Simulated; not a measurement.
# Lu2Pb5, a composed functional: a self-consistent calculation at fixed positions

Program: an electronic-structure code (development build), plane waves with its own PAW datasets. The cell is a crystal's, with a point defect. It was generated, and needn't be a real material.

## Input

Lengths are in Å, energies in eV and positions fractional. Keys for the starting density, mixing and convergence are left out.

```yaml
crystal:
  lattice:
    - [9.479508, 0.035397, 0.054942]
    - [0.017699, 4.800159, 0.046621]
    - [0.027471, 0.046621, 4.954181]
  atoms:
    - { symbol: Lu, position: [0.001339, 0.999926, 0.983136] }
    - { symbol: Lu, position: [0.498358, 0.996614, 0.999676] }
    - { symbol: Pb, position: [0.993208, 0.519079, 0.501934] }
    - { symbol: Pb, position: [0.498124, 0.509051, 0.501383] }
    - { symbol: Pb, position: [0.255165, 0.991516, 0.519749] }
    - { symbol: Pb, position: [0.753735, 0.995181, 0.508922] }
    - { symbol: Pb, position: [0.250455, 0.511569, 0.003021] }
kpoints:
  mp_grid: { grid: [2, 4, 4], shift: [0.5, 0.0, 0.5] }
magnetization:
  spin_polarized: false
scf:
  occupations: { method: fermi_dirac }
  lower_state_search: "off"
hamiltonian:
  pseudopotentials: { kind: paw }
  xc: { exchange: slater, correlation: vwn5 }
basis:
  ecutwfc: 420
```

## Result

- Free energy: -87004.6597 eV per cell, -12429.2371 eV per atom (its zero depends on the PAW datasets)
- Energy extrapolated to zero smearing: -87004.6008 eV per cell
- Valence electrons: 120
- k-points at the start of the run: 16
- Spin: not polarised

Electrons near each atom are the smooth valence density's integral over a sphere (radii in Å: Lu 1.40, Pb 1.40). The spheres may overlap, only waves up to 11 Å⁻¹ are summed, and the values aren't ionic charges.

| Atom | Electrons |
|---|---|
| Lu 1 | 22.71 |
| Lu 2 | 22.71 |
| Pb 3 | 12.05 |
| Pb 4 | 12.06 |
| Pb 5 | 12.08 |
| Pb 6 | 12.04 |
| Pb 7 | 12.08 |

Long-wave Fourier components of the smooth valence density, as its integral over the cell times exp(-iG·r), in electrons:

| h k l | d, Å | Re | Im |
|---|---|---|---|
| 1 0 0 | 9.479 | -0.16 | -13.0 |
| 0 0 1 | 4.953 | 9.76 | 4.26 |
| 0 1 0 | 4.799 | 31.3 | 4.01 |
| 2 0 0 | 4.739 | 31.1 | 2.49 |
| 1 0 1 | 4.410 | 0.46 | -8.84 |
| 1 0 -1 | 4.370 | -0.55 | -13.0 |
| 1 1 0 | 4.294 | 0.92 | 9.48 |
| 1 -1 0 | 4.269 | -0.91 | 9.05 |
| 0 1 1 | 3.480 | 28.1 | 2.37 |
| 2 0 1 | 3.444 | 27.9 | -0.92 |
| 0 1 -1 | 3.414 | 28.1 | -4.66 |
| 2 0 -1 | 3.405 | 27.9 | -2.54 |
| 2 1 0 | 3.385 | 11.1 | 0.66 |
| 2 -1 0 | 3.360 | 11.5 | -0.53 |

This state isn't known to be the ground state.
